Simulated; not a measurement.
# Sb2Na6, PBE: a self-consistent calculation at fixed positions

Program: an electronic-structure code (development build), plane waves with its own PAW datasets. The cell is a known structure type with other elements put in, then strained and with its atoms displaced. It was generated, and needn't be a real material.

## Input

Lengths are in Å, energies in eV and positions fractional. Keys for the starting density, mixing and convergence are left out.

```yaml
crystal:
  lattice:
    - [5.422955, -0.056019, -0.048219]
    - [-2.759992, 4.385205, 0.127339]
    - [-0.085123, 0.210424, 8.964699]
  atoms:
    - { symbol: Sb, position: [0.387074, 0.671801, 0.279843] }
    - { symbol: Sb, position: [0.608711, 0.287481, 0.767147] }
    - { symbol: Na, position: [0.008468, 0.006709, 0.235342] }
    - { symbol: Na, position: [0.926707, 0.954126, 0.744232] }
    - { symbol: Na, position: [0.334435, 0.698556, 0.565365] }
    - { symbol: Na, position: [0.635666, 0.36128, 0.089103] }
    - { symbol: Na, position: [0.324474, 0.613866, 0.94679] }
    - { symbol: Na, position: [0.678858, 0.356959, 0.408499] }
kpoints:
  mp_grid: { grid: [4, 4, 2], shift: [0.5, 0.0, 0.5] }
magnetization:
  spin_polarized: false
scf:
  occupations: { method: fermi_dirac }
  lower_state_search: "off"
hamiltonian:
  pseudopotentials: { kind: paw }
  xc: pbe
basis:
  ecutwfc: 420
```

## Result

- Free energy: -21889.9576 eV per cell, -2736.2447 eV per atom (its zero depends on the PAW datasets)
- Energy extrapolated to zero smearing: -21889.9573 eV per cell
- Valence electrons: 84
- k-points at the start of the run: 16
- Spin: not polarised

Electrons near each atom are the smooth valence density's integral over a sphere (radii in Å: Sb 1.40, Na 1.40). The spheres may overlap, only waves up to 11 Å⁻¹ are summed, and the values aren't ionic charges.

| Atom | Electrons |
|---|---|
| Sb 1 | 13.26 |
| Sb 2 | 13.17 |
| Na 3 | 8.35 |
| Na 4 | 8.34 |
| Na 5 | 8.39 |
| Na 6 | 8.33 |
| Na 7 | 8.29 |
| Na 8 | 8.31 |

Long-wave Fourier components of the smooth valence density, as its integral over the cell times exp(-iG·r), in electrons:

| h k l | d, Å | Re | Im |
|---|---|---|---|
| 0 0 1 | 8.956 | -0.33 | -2.71 |
| 1 -1 0 | 4.646 | -4.02 | 0.90 |
| 1 0 0 | 4.560 | -19.4 | 1.96 |
| 0 0 2 | 4.478 | -20.0 | 4.17 |
| 0 1 0 | 4.353 | -11.1 | 1.20 |
| 1 -1 -1 | 4.193 | -2.72 | 0.58 |
| 1 0 1 | 4.079 | -6.60 | 1.44 |
| 1 -1 1 | 4.058 | 12.1 | -4.77 |
| 1 0 -1 | 4.048 | 6.38 | -0.08 |
| 0 1 1 | 3.989 | 5.14 | -0.28 |
| 0 1 -1 | 3.845 | -9.06 | -9.16 |
| 1 -1 -2 | 3.291 | -11.4 | 4.80 |
| 1 0 2 | 3.211 | -7.46 | -10.6 |
| 0 1 2 | 3.197 | -15.0 | -2.35 |

This state isn't known to be the ground state.
